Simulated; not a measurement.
# Yb3AuSn3Ge2F6TiAg, PBE: a self-consistent calculation at fixed positions

Program: an electronic-structure code (development build), plane waves with its own PAW datasets. The cell is a stack of two films. It was generated, and needn't be a real material.

## Input

Lengths are in Å, energies in eV and positions fractional. Keys for the starting density, mixing and convergence are left out.

```yaml
crystal:
  lattice:
    - [6.732233, -0.018254, -0.025076]
    - [-3.02719, -8.487532, -0.204893]
    - [-0.025124, 0.172599, 6.392064]
  atoms:
    - { symbol: Yb, position: [0.104366, 0.880401, 0.289869] }
    - { symbol: Yb, position: [0.654508, 0.98717, 0.209639] }
    - { symbol: Yb, position: [0.601201, 0.588843, 0.548301] }
    - { symbol: Au, position: [0.164741, 0.593491, 0.555289] }
    - { symbol: Sn, position: [0.134297, 0.259807, 0.392559] }
    - { symbol: Sn, position: [0.296767, 0.587383, 0.101326] }
    - { symbol: Sn, position: [0.847988, 0.427214, 0.249634] }
    - { symbol: Ge, position: [0.700793, 0.657729, 0.044948] }
    - { symbol: Ge, position: [0.47292, 0.197629, 0.455278] }
    - { symbol: F, position: [0.34867, 0.385126, 0.768802] }
    - { symbol: F, position: [0.909267, 0.526271, 0.760909] }
    - { symbol: Ti, position: [0.019184, 0.678891, 0.920546] }
    - { symbol: F, position: [0.317822, 0.752046, 0.826023] }
    - { symbol: F, position: [0.944197, 0.151217, 0.723861] }
    - { symbol: F, position: [0.373343, 0.092545, 0.762976] }
    - { symbol: F, position: [0.885216, 0.818485, 0.774832] }
    - { symbol: Ag, position: [0.629436, 0.962433, 0.761121] }
kpoints:
  mp_grid: { grid: [3, 2, 3], shift: [0.0, 0.0, 0.5] }
magnetization:
  spin_polarized: false
scf:
  occupations: { method: fermi_dirac }
  lower_state_search: "off"
hamiltonian:
  pseudopotentials: { kind: paw }
  xc: pbe
basis:
  ecutwfc: 420
```

## Result

- Free energy: -96134.0886 eV per cell, -5654.9464 eV per atom (its zero depends on the PAW datasets)
- Energy extrapolated to zero smearing: -96133.8705 eV per cell
- Valence electrons: 234
- k-points at the start of the run: 10
- Spin: not polarised

Electrons near each atom are the smooth valence density's integral over a sphere (radii in Å: Yb 1.40, Au 1.40, Sn 1.40, Ge 1.40, F 0.96, Ti 1.40, Ag 1.40). The spheres may overlap, only waves up to 11 Å⁻¹ are summed, and the values aren't ionic charges.

| Atom | Electrons |
|---|---|
| Yb 1 | 22.04 |
| Yb 2 | 22.01 |
| Yb 3 | 21.96 |
| Au 4 | 17.96 |
| Sn 5 | 12.16 |
| Sn 6 | 12.32 |
| Sn 7 | 12.24 |
| Ge 8 | 13.15 |
| Ge 9 | 12.75 |
| F 10 | 6.60 |
| F 11 | 6.89 |
| Ti 12 | 12.56 |
| F 13 | 6.74 |
| F 14 | 6.60 |
| F 15 | 6.60 |
| F 16 | 6.69 |
| Ag 17 | 17.89 |

Long-wave Fourier components of the smooth valence density, as its integral over the cell times exp(-iG·r), in electrons:

| h k l | d, Å | Re | Im |
|---|---|---|---|
| 0 1 0 | 8.487 | -7.88 | 40.0 |
| 0 0 1 | 6.386 | -20.8 | -2.39 |
| 1 0 0 | 6.346 | -4.48 | 7.26 |
| 1 -1 0 | 6.164 | -7.73 | 4.64 |
| 0 1 -1 | 5.236 | 17.0 | 36.8 |
| 0 1 1 | 4.979 | 2.71 | 12.0 |
| 1 0 -1 | 4.558 | 6.76 | 27.5 |
| 1 -1 1 | 4.466 | -20.0 | 11.7 |
| 1 0 1 | 4.446 | 5.98 | 3.48 |
| 1 1 0 | 4.423 | -19.2 | 24.5 |
| 1 -1 -1 | 4.404 | -2.10 | 3.99 |
| 0 2 0 | 4.243 | 26.3 | -28.5 |
| 1 -2 0 | 4.242 | -19.7 | 10.5 |
| 1 1 -1 | 3.714 | -0.61 | 23.5 |

This state isn't known to be the ground state.
